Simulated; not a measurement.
# As4Ti4, a composed functional: a self-consistent calculation at fixed positions

Program: an electronic-structure code (development build), plane waves with its own PAW datasets. The cell is strained, with displaced atoms. It was generated, and needn't be a real material.

## Input

Lengths are in Å, energies in eV and positions fractional. Keys for the starting density, mixing and convergence are left out.

```yaml
crystal:
  lattice:
    - [1.909639, 3.283978, -0.053258]
    - [-1.736325, 3.183915, -0.01959]
    - [-0.113459, -0.141733, 12.226153]
  atoms:
    - { symbol: As, position: [0.015102, 0.99307, 0.997844] }
    - { symbol: As, position: [0.037056, 0.99482, 0.504471] }
    - { symbol: As, position: [0.290513, 0.379461, 0.746843] }
    - { symbol: As, position: [0.613807, 0.704969, 0.253642] }
    - { symbol: Ti, position: [0.368989, 0.32887, 0.122311] }
    - { symbol: Ti, position: [0.63485, 0.686487, 0.623442] }
    - { symbol: Ti, position: [0.367515, 0.341306, 0.37431] }
    - { symbol: Ti, position: [0.645312, 0.66817, 0.874385] }
kpoints:
  mp_grid: { grid: [6, 6, 2], shift: [0.5, 0.5, 0.0] }
magnetization:
  spin_polarized: false
scf:
  occupations: { method: fermi_dirac, width: 0.1213 }
  lower_state_search: "off"
hamiltonian:
  pseudopotentials: { kind: paw }
  xc: { exchange: pbe, correlation: lda }
basis:
  ecutwfc: 420
```

## Result

- Free energy: -29669.0676 eV per cell, -3708.6335 eV per atom (its zero depends on the PAW datasets)
- Energy extrapolated to zero smearing: -29668.9144 eV per cell
- Valence electrons: 108
- k-points at the start of the run: 36
- Spin: not polarised

Electrons near each atom are the smooth valence density's integral over a sphere (radii in Å: As 1.40, Ti 1.40). The spheres may overlap, only waves up to 11 Å⁻¹ are summed, and the values aren't ionic charges.

| Atom | Electrons |
|---|---|
| As 1 | 14.43 |
| As 2 | 14.44 |
| As 3 | 14.39 |
| As 4 | 14.43 |
| Ti 5 | 10.93 |
| Ti 6 | 11.02 |
| Ti 7 | 10.96 |
| Ti 8 | 10.93 |

Long-wave Fourier components of the smooth valence density, as its integral over the cell times exp(-iG·r), in electrons:

| h k l | d, Å | Re | Im |
|---|---|---|---|
| 0 0 1 | 12.222 | -0.56 | 0.66 |
| 0 0 2 | 6.111 | 0.33 | -0.30 |
| 0 0 3 | 4.074 | 1.72 | 1.37 |
| 1 0 0 | 3.248 | -10.2 | -6.29 |
| 1 1 0 | 3.230 | 0.68 | -2.32 |
| 1 0 -1 | 3.160 | -0.23 | -4.53 |
| 1 1 -1 | 3.140 | -1.14 | 3.11 |
| 1 0 1 | 3.118 | 1.63 | 7.66 |
| 1 1 1 | 3.106 | 1.66 | -0.01 |
| 0 1 0 | 3.102 | -3.96 | 4.19 |
| 0 0 4 | 3.056 | 11.4 | -1.78 |
| 0 1 1 | 3.009 | -1.45 | -4.06 |
| 0 1 -1 | 3.003 | 1.43 | 2.83 |
| 1 0 -2 | 2.901 | 30.4 | -0.11 |

This state isn't known to be the ground state.
